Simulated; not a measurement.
# HoGa2, PBE: a self-consistent calculation at fixed positions

Program: an electronic-structure code (development build), plane waves with its own PAW datasets. The cell is strained, with displaced atoms. It was generated, and needn't be a real material.

## Input

Lengths are in Å, energies in eV and positions fractional. Keys for the starting density, mixing and convergence are left out.

```yaml
crystal:
  lattice:
    - [4.320853, 0.058155, 0.03457]
    - [-2.110063, 3.703846, -0.068288]
    - [0.033276, -0.056689, 4.200671]
  atoms:
    - { symbol: Ho, position: [0.988602, 0.033694, 0.966989] }
    - { symbol: Ga, position: [0.306445, 0.663298, 0.476429] }
    - { symbol: Ga, position: [0.629698, 0.388143, 0.465031] }
kpoints:
  mp_grid: { grid: [5, 5, 4], shift: [0.5, 0.0, 0.5] }
magnetization:
  spin_polarized: false
scf:
  occupations: { method: fermi_dirac }
  lower_state_search: "off"
hamiltonian:
  pseudopotentials: { kind: paw }
  xc: pbe
basis:
  ecutwfc: 420
```

## Result

- Free energy: -18884.4218 eV per cell, -6294.8073 eV per atom (its zero depends on the PAW datasets)
- Energy extrapolated to zero smearing: -18884.0570 eV per cell
- Valence electrons: 47
- k-points at the start of the run: 50
- Spin: not polarised

Electrons near each atom are the smooth valence density's integral over a sphere (radii in Å: Ho 1.40, Ga 1.40). The spheres may overlap, only waves up to 11 Å⁻¹ are summed, and the values aren't ionic charges.

| Atom | Electrons |
|---|---|
| Ho 1 | 18.87 |
| Ga 2 | 12.25 |
| Ga 3 | 12.25 |

Long-wave Fourier components of the smooth valence density, as its integral over the cell times exp(-iG·r), in electrons:

| h k l | d, Å | Re | Im |
|---|---|---|---|
| 0 0 1 | 4.199 | -4.84 | -0.51 |
| 1 0 0 | 3.783 | 4.92 | -1.05 |
| 0 1 0 | 3.731 | 2.05 | -1.12 |
| 1 -1 0 | 3.695 | 8.99 | 2.11 |
| 0 1 -1 | 2.828 | 23.1 | -9.32 |
| 1 -1 1 | 2.813 | 15.5 | 8.56 |
| 1 0 1 | 2.811 | 21.5 | 7.23 |
| 1 0 -1 | 2.810 | 21.5 | -1.60 |
| 0 1 1 | 2.752 | 23.5 | 0.19 |
| 1 -1 -1 | 2.736 | 18.4 | 2.00 |
| 1 1 0 | 2.181 | 24.8 | -0.89 |
| 2 -1 0 | 2.160 | 21.6 | 11.1 |
| 1 -2 0 | 2.130 | 20.4 | 11.5 |
| 0 0 2 | 2.099 | 22.5 | 9.17 |

This state isn't known to be the ground state.
